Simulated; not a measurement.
# Cl8Si2Pd, a composed functional: a self-consistent calculation at fixed positions

Program: an electronic-structure code (development build), plane waves with its own PAW datasets. The cell is a known structure type with other elements put in, at an estimated volume. It was generated, and needn't be a real material.

## Input

Lengths are in Å, energies in eV and positions fractional. Keys for the starting density, mixing and convergence are left out.

```yaml
crystal:
  lattice:
    - [5.897155, 3.676907, 0.0]
    - [5.897155, -3.676907, 0.0]
    - [0.613804, 0.0, -6.517691]
  atoms:
    - { symbol: Cl, position: [0.16089, 0.16089, 0.351] }
    - { symbol: Cl, position: [0.83911, 0.83911, 0.649] }
    - { symbol: Cl, position: [0.33302, 0.8962, 0.85226] }
    - { symbol: Cl, position: [0.1038, 0.66698, 0.14774] }
    - { symbol: Cl, position: [0.66698, 0.1038, 0.14774] }
    - { symbol: Cl, position: [0.8962, 0.33302, 0.85226] }
    - { symbol: Cl, position: [0.38771, 0.38771, 0.6865] }
    - { symbol: Cl, position: [0.61229, 0.61229, 0.3135] }
    - { symbol: Si, position: [0.20874, 0.20874, 0.6603] }
    - { symbol: Si, position: [0.79126, 0.79126, 0.3397] }
    - { symbol: Pd, position: [0.0, 0.0, 0.0] }
kpoints:
  mp_grid: { grid: [3, 3, 3], shift: [0.5, 0.5, 0.0] }
magnetization:
  spin_polarized: false
scf:
  occupations: { method: fermi_dirac, width: 0.1216 }
  lower_state_search: "off"
hamiltonian:
  pseudopotentials: { kind: paw }
  xc: { exchange: rpw86, correlation: pbe }
basis:
  ecutwfc: 420
```

## Result

- Free energy: -17079.8838 eV per cell, -1552.7167 eV per atom (its zero depends on the PAW datasets)
- Energy extrapolated to zero smearing: -17079.6990 eV per cell
- Valence electrons: 82
- k-points at the start of the run: 10
- Spin: not polarised

Electrons near each atom are the smooth valence density's integral over a sphere (radii in Å: Cl 1.28, Si 1.40, Pd 1.40). The spheres may overlap, only waves up to 11 Å⁻¹ are summed, and the values aren't ionic charges.

| Atom | Electrons |
|---|---|
| Cl 1 | 6.21 |
| Cl 2 | 6.21 |
| Cl 3 | 6.31 |
| Cl 4 | 6.31 |
| Cl 5 | 6.31 |
| Cl 6 | 6.31 |
| Cl 7 | 6.21 |
| Cl 8 | 6.21 |
| Si 9 | 3.55 |
| Si 10 | 3.55 |
| Pd 11 | 17.67 |

Long-wave Fourier components of the smooth valence density, as its integral over the cell times exp(-iG·r), in electrons:

| h k l | d, Å | Re | Im |
|---|---|---|---|
| 0 0 1 | 6.518 | 15.7 | 0.00 |
| 0 1 0 | 6.232 | 18.3 | 0.00 |
| 1 0 0 | 6.232 | 18.3 | 0.00 |
| 1 1 0 | 5.871 | 11.1 | 0.00 |
| 0 1 1 | 4.621 | 20.5 | 0.00 |
| 1 0 1 | 4.621 | 20.5 | 0.00 |
| 1 1 1 | 4.581 | 21.3 | 0.00 |
| 0 1 -1 | 4.396 | 11.1 | 0.00 |
| 1 0 -1 | 4.396 | 11.1 | 0.00 |
| 1 1 -1 | 4.172 | 18.1 | 0.00 |
| 1 -1 0 | 3.677 | 17.7 | 0.00 |
| 1 2 0 | 3.455 | 5.44 | 0.00 |
| 2 1 0 | 3.455 | 5.44 | 0.00 |
| 0 0 2 | 3.259 | -0.76 | 0.00 |

This state isn't known to be the ground state.
